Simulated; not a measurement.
# Bi2Mg6Al2, a composed functional: a self-consistent calculation at fixed positions

Program: an electronic-structure code (development build), plane waves with its own PAW datasets. The cell is a known structure type with other elements put in, at an estimated volume. It was generated, and needn't be a real material.

## Input

Lengths are in Å, energies in eV and positions fractional. Keys for the starting density, mixing and convergence are left out.

```yaml
crystal:
  lattice:
    - [2.959271, 5.125603, 0.0]
    - [-2.959271, 5.125603, 0.0]
    - [0.0, -3.417068, 4.915493]
  atoms:
    - { symbol: Bi, position: [0.0, 0.0, 0.0] }
    - { symbol: Bi, position: [0.5, 0.5, 0.5] }
    - { symbol: Mg, position: [0.4907, 0.4354, 0.8743] }
    - { symbol: Mg, position: [0.9482, 0.4907, 0.8743] }
    - { symbol: Mg, position: [0.4354, 0.9482, 0.8743] }
    - { symbol: Mg, position: [0.4482, 0.9354, 0.3743] }
    - { symbol: Mg, position: [0.9354, 0.9907, 0.3743] }
    - { symbol: Mg, position: [0.9907, 0.4482, 0.3743] }
    - { symbol: Al, position: [0.2222, 0.2222, 0.6666] }
    - { symbol: Al, position: [0.7222, 0.7222, 0.1666] }
kpoints:
  mp_grid: { grid: [4, 4, 4], shift: [0.0, 0.0, 0.5] }
magnetization:
  spin_polarized: false
scf:
  occupations: { method: cold, width: 0.1789 }
  lower_state_search: "off"
hamiltonian:
  pseudopotentials: { kind: paw }
  xc: { exchange: r2scan, correlation: pbe }
basis:
  ecutwfc: 500
```

## Result

- Free energy: -37434.9578 eV per cell, -3743.4958 eV per atom (its zero depends on the PAW datasets)
- Energy extrapolated to zero smearing: -37434.9602 eV per cell
- Valence electrons: 96
- k-points at the start of the run: 10
- Spin: not polarised

Electrons near each atom are the smooth valence density's integral over a sphere (radii in Å: Bi 1.40, Mg 1.40, Al 1.40). The spheres may overlap, only waves up to 11 Å⁻¹ are summed, and the values aren't ionic charges.

| Atom | Electrons |
|---|---|
| Bi 1 | 13.28 |
| Bi 2 | 13.28 |
| Mg 3 | 9.84 |
| Mg 4 | 9.84 |
| Mg 5 | 9.84 |
| Mg 6 | 9.84 |
| Mg 7 | 9.84 |
| Mg 8 | 9.84 |
| Al 9 | 3.43 |
| Al 10 | 3.43 |

Long-wave Fourier components of the smooth valence density, as its integral over the cell times exp(-iG·r), in electrons:

| h k l | d, Å | Re | Im |
|---|---|---|---|
| 1 0 -1 | 4.209 | 5.61 | 10.7 |
| 1 1 0 | 4.209 | 5.61 | -10.7 |
| 0 1 -1 | 4.209 | 5.61 | 10.7 |
| 1 0 1 | 2.993 | 8.48 | -10.3 |
| 1 1 -2 | 2.993 | 8.48 | 10.3 |
| 0 1 1 | 2.993 | 8.48 | -10.3 |
| 2 1 -1 | 2.959 | 2.49 | 0.00 |
| 1 2 -1 | 2.959 | 2.49 | 0.00 |
| 1 -1 0 | 2.959 | 2.49 | 0.00 |
| 2 1 0 | 2.535 | -6.35 | 6.31 |
| 2 1 -2 | 2.535 | 6.35 | 6.31 |
| 1 -1 1 | 2.535 | 6.35 | -6.31 |
| 1 -1 -1 | 2.535 | -6.35 | -6.31 |
| 1 2 0 | 2.535 | 6.35 | -6.31 |

This state isn't known to be the ground state.
